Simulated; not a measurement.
# Cu2F4, r2SCAN +U with spin-orbit coupling: a self-consistent calculation at fixed positions

Program: an electronic-structure code (development build), plane waves with its own PAW datasets. The cell is a known structure type with other elements put in, at an estimated volume. It was generated, and needn't be a real material.

## Input

Lengths are in Å, energies in eV and positions fractional. Keys for the starting density, mixing and convergence are left out.

```yaml
crystal:
  lattice:
    - [4.80884657, 0.0, 0.0]
    - [0.0, 4.80884657, 0.0]
    - [0.0, 0.0, 3.16110335]
  atoms:
    - { symbol: Cu, position: [0.0, 0.0, 0.0] }
    - { symbol: Cu, position: [0.5, 0.5, 0.5] }
    - { symbol: F, position: [0.304, 0.304, 0.0] }
    - { symbol: F, position: [0.696, 0.696, 0.0] }
    - { symbol: F, position: [0.804, 0.196, 0.5] }
    - { symbol: F, position: [0.196, 0.804, 0.5] }
kpoints:
  mp_grid: { grid: [4, 4, 6], shift: [0.5, 0.5, 0.5] }
magnetization:
  noncollinear: true
  spin_orbit: true
scf:
  occupations: { method: fermi_dirac, width: 0.0346 }
hamiltonian:
  pseudopotentials: { kind: paw_fr }
  xc: r2scan
  hubbard:
    projectors: all-electron-ortho-atomic
    sites: [{ species: Cu, l: d, u: 5.76, j: 0.58 }]
basis:
  ecutwfc: 500
```

## Result

- Free energy: -16493.3791 eV per cell, -2748.8965 eV per atom (its zero depends on the PAW datasets)
- Energy extrapolated to zero smearing: -16493.3703 eV per cell
- Valence electrons: 66
- k-points at the start of the run: 9
- Spin: spinor wavefunctions, with every site's spin moment under 0.01 μB

Electrons near each atom are the smooth valence density's integral over a sphere (radii in Å: Cu 1.40, F 0.96). The spheres may overlap, only waves up to 11 Å⁻¹ are summed, and the values aren't ionic charges.

| Atom | Electrons |
|---|---|
| Cu 1 | 18.47 |
| Cu 2 | 18.47 |
| F 3 | 6.71 |
| F 4 | 6.71 |
| F 5 | 6.71 |
| F 6 | 6.71 |

Eigenvalues of the Hubbard occupation matrices (spin and orbital together):

- Cu 1 3d: 0.70 0.70 0.98 0.98 1.00 1.00 1.00 1.00 1.00 1.00
- Cu 2 3d: 0.70 0.70 0.98 0.98 1.00 1.00 1.00 1.00 1.00 1.00

Long-wave Fourier components of the smooth valence density, as its integral over the cell times exp(-iG·r), in electrons:

| h k l | d, Å | Re | Im |
|---|---|---|---|
| 1 1 0 | 3.400 | 32.8 | 0.00 |
| 1 -1 0 | 3.400 | 32.8 | 0.00 |
| 0 1 1 | 2.642 | 20.5 | 0.00 |
| 0 1 -1 | 2.642 | 20.5 | 0.00 |
| 1 0 1 | 2.642 | 20.5 | 0.00 |
| 1 0 -1 | 2.642 | 20.5 | 0.00 |
| 0 2 0 | 2.404 | 11.2 | 0.00 |
| 2 0 0 | 2.404 | 11.2 | 0.00 |
| 1 1 1 | 2.315 | -16.3 | 0.00 |
| 1 1 -1 | 2.315 | -16.3 | 0.00 |
| 1 -1 1 | 2.315 | 16.3 | 0.00 |
| 1 -1 -1 | 2.315 | 16.3 | 0.00 |
| 1 2 0 | 2.151 | 10.2 | 0.00 |
| 1 -2 0 | 2.151 | -10.2 | 0.00 |

A later search on this cell and these settings reached a state 374 meV per atom lower, so the state above isn't the ground state.
